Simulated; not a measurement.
# MnNbF6, r2SCAN: a self-consistent calculation at fixed positions

Program: an electronic-structure code (development build), plane waves with its own PAW datasets. The cell is strained, with displaced atoms. It was generated, and needn't be a real material.

## Input

Lengths are in Å, energies in eV and positions fractional. Keys for the starting density, mixing and convergence are left out.

```yaml
crystal:
  lattice:
    - [5.524189, -0.0397, 0.024202]
    - [-2.796476, 4.78228, -0.028412]
    - [0.044492, -3.191737, 4.880805]
  atoms:
    - { symbol: Mn, position: [0.533405, 0.010455, 0.504492] }
    - { symbol: Nb, position: [0.977069, 0.974646, 0.967866] }
    - { symbol: F, position: [0.340084, 0.480375, 0.266229] }
    - { symbol: F, position: [0.753219, 0.109078, 0.258914] }
    - { symbol: F, position: [0.136645, 0.909939, 0.255947] }
    - { symbol: F, position: [0.66087, 0.544219, 0.793393] }
    - { symbol: F, position: [0.240531, 0.92857, 0.754902] }
    - { symbol: F, position: [0.858332, 0.0932, 0.742276] }
kpoints:
  mp_grid: { grid: [4, 5, 4], shift: [0.5, 0.5, 0.5] }
magnetization:
  spin_polarized: false
scf:
  occupations: { method: gaussian, width: 0.2074 }
  lower_state_search: "off"
hamiltonian:
  pseudopotentials: { kind: paw }
  xc: r2scan
basis:
  ecutwfc: 500
```

## Result

- Free energy: -13328.5954 eV per cell, -1666.0744 eV per atom (its zero depends on the PAW datasets)
- Energy extrapolated to zero smearing: -13328.5486 eV per cell
- Valence electrons: 70
- k-points at the start of the run: 40
- Spin: not polarised

Electrons near each atom are the smooth valence density's integral over a sphere (radii in Å: Mn 1.40, Nb 1.40, F 0.96). The spheres may overlap, only waves up to 11 Å⁻¹ are summed, and the values aren't ionic charges.

| Atom | Electrons |
|---|---|
| Mn 1 | 14.22 |
| Nb 2 | 11.70 |
| F 3 | 6.71 |
| F 4 | 6.73 |
| F 5 | 6.69 |
| F 6 | 6.81 |
| F 7 | 6.75 |
| F 8 | 6.76 |

Long-wave Fourier components of the smooth valence density, as the integral over the cell of the density times exp(-iG·r), in electrons:

| h k l | d, Å | Re | Im |
|---|---|---|---|
| 0 0 1 | 4.870 | -3.07 | 1.78 |
| 1 -1 0 | 4.552 | 0.78 | 1.48 |
| 0 1 -1 | 4.537 | -2.55 | -0.16 |
| 1 0 0 | 4.522 | -1.20 | 3.92 |
| 1 -1 1 | 4.037 | 27.7 | -1.00 |
| 0 1 0 | 3.977 | 28.6 | 0.16 |
| 1 0 -1 | 3.974 | 26.2 | -1.51 |
| 0 1 -2 | 2.908 | 8.85 | 1.96 |
| 1 0 1 | 2.901 | 8.64 | 1.18 |
| 1 -1 -1 | 2.893 | 10.9 | -5.88 |
| 1 -2 1 | 2.770 | 4.83 | 0.04 |
| 2 -1 0 | 2.762 | 1.46 | -4.31 |
| 1 1 -1 | 2.736 | 0.20 | -2.30 |
| 1 -1 2 | 2.509 | -4.98 | 5.76 |

This state isn't known to be the ground state. Spin polarisation was switched off, and a magnetic state may lie much lower.
